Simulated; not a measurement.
# Pt6Cr2, r2SCAN: a self-consistent calculation at fixed positions

Program: an electronic-structure code (development build), plane waves with its own PAW datasets. The cell is a slab in vacuum. It was generated, and needn't be a real material.

## Input

Lengths are in Å, energies in eV and positions fractional. Keys for the starting density, mixing and convergence are left out.

```yaml
crystal:
  lattice:
    - [3.959168, 0.0, 0.0]
    - [-0.378657, 3.918176, 0.0]
    - [0.0, 0.0, 21.892257]
  atoms:
    - { symbol: Pt, position: [0.527041, 0.051548, 0.129683] }
    - { symbol: Pt, position: [0.551051, 0.060522, 0.308512] }
    - { symbol: Pt, position: [0.524913, 0.506122, 0.044477] }
    - { symbol: Pt, position: [0.513281, 0.53938, 0.220538] }
    - { symbol: Pt, position: [0.012014, 0.527641, 0.129899] }
    - { symbol: Pt, position: [0.037533, 0.608412, 0.311975] }
    - { symbol: Cr, position: [0.040998, 0.038338, 0.050176] }
    - { symbol: Cr, position: [0.034461, 0.078338, 0.216073] }
kpoints:
  mp_grid: { grid: [5, 5, 1], shift: [0.5, 0.0, 0.0] }
magnetization:
  spin_polarized: false
scf:
  occupations: { method: cold, width: 0.0117 }
  lower_state_search: "off"
hamiltonian:
  pseudopotentials: { kind: paw }
  xc: r2scan
basis:
  ecutwfc: 500
```

## Result

- Free energy: -81980.1873 eV per cell, -10247.5234 eV per atom (its zero depends on the PAW datasets)
- Energy extrapolated to zero smearing: -81980.1875 eV per cell
- Valence electrons: 136
- k-points at the start of the run: 13
- Spin: not polarised

Electrons near each atom are the smooth valence density's integral over a sphere (radii in Å: Pt 1.40, Cr 1.40). The spheres may overlap, only waves up to 11 Å⁻¹ are summed, and the values aren't ionic charges.

| Atom | Electrons |
|---|---|
| Pt 1 | 17.21 |
| Pt 2 | 16.91 |
| Pt 3 | 16.99 |
| Pt 4 | 17.06 |
| Pt 5 | 17.21 |
| Pt 6 | 16.88 |
| Cr 7 | 13.20 |
| Cr 8 | 13.28 |

Long-wave Fourier components of the smooth valence density, as the integral over the cell of the density times exp(-iG·r), in electrons:

| h k l | d, Å | Re | Im |
|---|---|---|---|
| 0 0 1 | 21.892 | 47.8 | -99.3 |
| 0 0 2 | 10.946 | -30.0 | -39.6 |
| 0 0 3 | 7.297 | 6.70 | -5.55 |
| 0 0 4 | 5.473 | 1.04 | -32.7 |
| 0 0 5 | 4.378 | -19.8 | -7.69 |
| 1 0 0 | 3.941 | -4.92 | 0.43 |
| 0 1 0 | 3.918 | -4.63 | -2.47 |
| 1 0 1 | 3.878 | -2.72 | 2.26 |
| 1 0 -1 | 3.878 | -3.61 | -3.05 |
| 0 1 1 | 3.857 | -4.73 | -3.10 |
| 0 1 -1 | 3.857 | -3.22 | -7.22 |
| 1 0 2 | 3.708 | -0.49 | 1.18 |
| 1 0 -2 | 3.708 | 0.54 | -1.80 |
| 0 1 2 | 3.689 | -7.73 | 0.72 |

This state isn't known to be the ground state. Spin polarisation was switched off, and a magnetic state may lie much lower.
